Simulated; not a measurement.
# N2C4H6, r2SCAN: a self-consistent calculation at fixed positions

Program: an electronic-structure code (development build), plane waves with its own PAW datasets. The cell is strained, with displaced atoms. It was generated, and needn't be a real material.

## Input

Lengths are in Å, energies in eV and positions fractional. Keys for the starting density, mixing and convergence are left out.

```yaml
crystal:
  lattice:
    - [2.896412, 2.482158, -0.034515]
    - [3.012533, -2.618175, -0.088479]
    - [0.156788, -0.080578, -7.941686]
  atoms:
    - { symbol: "N", position: [0.43193, 0.557675, 0.09652] }
    - { symbol: "N", position: [0.563575, 0.444495, 0.597775] }
    - { symbol: C, position: [0.083219, 0.921579, 0.872026] }
    - { symbol: C, position: [0.926647, 0.076083, 0.370598] }
    - { symbol: C, position: [0.268544, 0.735015, 0.994512] }
    - { symbol: C, position: [0.728153, 0.273431, 0.498595] }
    - { symbol: H, position: [0.903424, 0.112131, 0.915168] }
    - { symbol: H, position: [0.101914, 0.904025, 0.422862] }
    - { symbol: H, position: [0.243113, 0.056305, 0.79402] }
    - { symbol: H, position: [0.761483, 0.933228, 0.298641] }
    - { symbol: H, position: [0.940111, 0.773019, 0.796501] }
    - { symbol: H, position: [0.057684, 0.232032, 0.300164] }
kpoints:
  mp_grid: { grid: [5, 5, 3], shift: [0.5, 0.0, 0.0] }
magnetization:
  spin_polarized: false
scf:
  occupations: { method: gaussian, width: 0.0146 }
  lower_state_search: "off"
hamiltonian:
  pseudopotentials: { kind: paw }
  xc: r2scan
basis:
  ecutwfc: 500
```

## Result

- Free energy: -1871.0733 eV per cell, -155.9228 eV per atom (its zero depends on the PAW datasets)
- Energy extrapolated to zero smearing: -1871.0733 eV per cell
- Valence electrons: 32
- k-points at the start of the run: 38
- Spin: not polarised

Electrons near each atom are the smooth valence density's integral over a sphere (radii in Å: N 1.02, C 1.06, H 0.66). The spheres may overlap, only waves up to 11 Å⁻¹ are summed, and the values aren't ionic charges.

| Atom | Electrons |
|---|---|
| N 1 | 5.25 |
| N 2 | 5.24 |
| C 3 | 5.06 |
| C 4 | 4.95 |
| C 5 | 5.01 |
| C 6 | 4.82 |
| H 7 | 0.96 |
| H 8 | 1.04 |
| H 9 | 0.91 |
| H 10 | 0.85 |
| H 11 | 0.88 |
| H 12 | 0.98 |

Long-wave Fourier components of the smooth valence density, as its integral over the cell times exp(-iG·r), in electrons:

| h k l | d, Å | Re | Im |
|---|---|---|---|
| 0 0 1 | 7.936 | -0.02 | 0.14 |
| 0 0 2 | 3.968 | 6.29 | 1.45 |
| 0 1 0 | 3.946 | -0.25 | 0.09 |
| 1 0 0 | 3.773 | -0.21 | -0.30 |
| 0 1 1 | 3.593 | -0.85 | 8.60 |
| 0 1 -1 | 3.476 | 0.97 | 8.42 |
| 1 0 1 | 3.422 | 0.71 | -8.77 |
| 1 0 -1 | 3.393 | -0.71 | -8.49 |
| 1 1 0 | 2.950 | 16.5 | -0.23 |
| 0 1 2 | 2.858 | -3.44 | 11.5 |
| 1 1 1 | 2.802 | 0.27 | 0.38 |
| 1 0 2 | 2.750 | -2.99 | 10.8 |
| 0 1 -2 | 2.741 | -3.19 | -10.9 |
| 1 1 -1 | 2.730 | -0.19 | 0.14 |

This state isn't known to be the ground state.
